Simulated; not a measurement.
# PtF6Zn, HSE06: a self-consistent calculation at fixed positions

Program: an electronic-structure code (development build), plane waves with its own PAW datasets. The cell is strained, with displaced atoms. It was generated, and needn't be a real material.

## Input

Lengths are in Å, energies in eV and positions fractional. Keys for the starting density, mixing and convergence are left out.

```yaml
crystal:
  lattice:
    - [2.45028, 4.243264, 0.000326]
    - [-2.451584, 4.244017, -0.000895]
    - [0.001565, -2.829398, 4.535335]
  atoms:
    - { symbol: Pt, position: [0.010141, 0.99001, 0.982657] }
    - { symbol: F, position: [0.28597, 0.656988, 0.718887] }
    - { symbol: F, position: [0.871096, 0.253801, 0.762819] }
    - { symbol: F, position: [0.675856, 0.889194, 0.760844] }
    - { symbol: F, position: [0.77127, 0.372947, 0.252496] }
    - { symbol: F, position: [0.130634, 0.751341, 0.252217] }
    - { symbol: F, position: [0.347227, 0.132934, 0.242478] }
    - { symbol: Zn, position: [0.513584, 0.513305, 0.525093] }
kpoints:
  mp_grid: { grid: [3, 3, 2], shift: [0, 0, 0] }
magnetization:
  spin_polarized: false
scf:
  occupations: { method: methfessel_paxton, width: 0.1931 }
hamiltonian:
  pseudopotentials: { kind: paw }
  xc: hse06
basis:
  ecutwfc: 420
```

## Result

The hybrid ran on the mesh above. Its free energy and density were then corrected to a 5×5×4 mesh, by adding the change that a PBE run showed between the two meshes.

- Free energy: -20686.7269 eV per cell, -2585.8409 eV per atom (its zero depends on the PAW datasets)
- Valence electrons: 72
- k-points at the start of the run: 10
- Spin: not polarised

Electrons near each atom are the smooth valence density's integral over a sphere (radii in Å: Pt 1.40, F 0.96, Zn 1.40). The spheres may overlap, only waves up to 11 Å⁻¹ are summed, and the values aren't ionic charges.

| Atom | Electrons |
|---|---|
| Pt 1 | 18.57 |
| F 2 | 6.98 |
| F 3 | 6.89 |
| F 4 | 7.04 |
| F 5 | 6.75 |
| F 6 | 6.78 |
| F 7 | 6.89 |
| Zn 8 | 13.29 |

Long-wave Fourier components of the smooth valence density, as the integral over the cell of the density times exp(-iG·r), in electrons:

| h k l | d, Å | Re | Im |
|---|---|---|---|
| 0 0 1 | 4.535 | 3.80 | 2.77 |
| 1 0 0 | 4.052 | 5.09 | 0.43 |
| 0 1 0 | 4.052 | 4.62 | 1.72 |
| 1 1 -1 | 4.051 | 3.53 | -4.09 |
| 0 1 -1 | 3.602 | 27.7 | -2.56 |
| 1 1 0 | 3.600 | 27.4 | -2.67 |
| 1 0 -1 | 3.600 | 28.3 | 1.48 |
| 1 0 1 | 2.655 | 10.9 | -1.26 |
| 1 1 -2 | 2.654 | 10.8 | 1.39 |
| 0 1 1 | 2.654 | 13.2 | -0.36 |
| 1 -1 0 | 2.451 | 4.00 | -0.53 |
| 1 2 -1 | 2.451 | 7.02 | -1.65 |
| 2 1 -1 | 2.450 | 0.50 | 4.08 |
| 0 1 -2 | 2.291 | -1.58 | -3.81 |

This state isn't known to be the ground state.
